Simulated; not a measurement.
# TlS, a composed functional: a self-consistent calculation at fixed positions

Program: an electronic-structure code (development build), plane waves with its own PAW datasets. The cell is a known structure type with other elements put in, then strained and with its atoms displaced. It was generated, and needn't be a real material.

## Input

Lengths are in Å, energies in eV and positions fractional. Keys for the starting density, mixing and convergence are left out.

```yaml
crystal:
  lattice:
    - [0.086092, 2.671329, 2.795694]
    - [2.818153, -0.034495, 2.916281]
    - [2.790559, 2.764322, -0.006901]
  atoms:
    - { symbol: Tl, position: [0.95857, 0.055373, 0.046064] }
    - { symbol: S, position: [0.401221, 0.532068, 0.572983] }
kpoints:
  mp_grid: { grid: [6, 6, 6], shift: [0.0, 0.5, 0.5] }
magnetization:
  spin_polarized: false
scf:
  occupations: { method: fermi_dirac, width: 0.0166 }
  lower_state_search: "off"
hamiltonian:
  pseudopotentials: { kind: paw }
  xc: { exchange: { slater: 0.74, pbe: 0.26 }, correlation: lyp }
basis:
  ecutwfc: 420
```

## Result

- Free energy: -12005.0815 eV per cell, -6002.5408 eV per atom (its zero depends on the PAW datasets)
- Energy extrapolated to zero smearing: -12005.0812 eV per cell
- Valence electrons: 19
- k-points at the start of the run: 108
- Spin: not polarised

Electrons near each atom are the smooth valence density's integral over a sphere (radii in Å: Tl 1.40, S 1.32). The spheres may overlap, only waves up to 11 Å⁻¹ are summed, and the values aren't ionic charges.

| Atom | Electrons |
|---|---|
| Tl 1 | 11.32 |
| S 2 | 5.26 |

Long-wave Fourier components of the smooth valence density, as its integral over the cell times exp(-iG·r), in electrons:

| h k l | d, Å | Re | Im |
|---|---|---|---|
| 0 1 0 | 3.281 | 4.13 | -1.96 |
| 0 0 1 | 3.242 | 4.48 | -0.83 |
| 1 1 1 | 3.230 | 3.98 | -2.60 |
| 1 0 0 | 3.100 | 4.66 | 0.26 |
| 1 1 0 | 2.855 | 8.67 | 0.42 |
| 0 1 1 | 2.759 | 6.81 | -5.10 |
| 1 0 1 | 2.732 | 8.36 | 0.18 |
| 1 2 1 | 2.026 | 3.73 | -2.78 |
| 0 1 -1 | 2.021 | 4.68 | -0.01 |
| 1 1 2 | 1.964 | 3.52 | -2.61 |
| 1 0 -1 | 1.944 | 3.38 | 2.47 |
| 2 1 1 | 1.930 | 4.06 | -0.06 |
| 1 -1 0 | 1.920 | 3.31 | 2.47 |
| 1 2 0 | 1.749 | 2.28 | -1.26 |

This state isn't known to be the ground state.
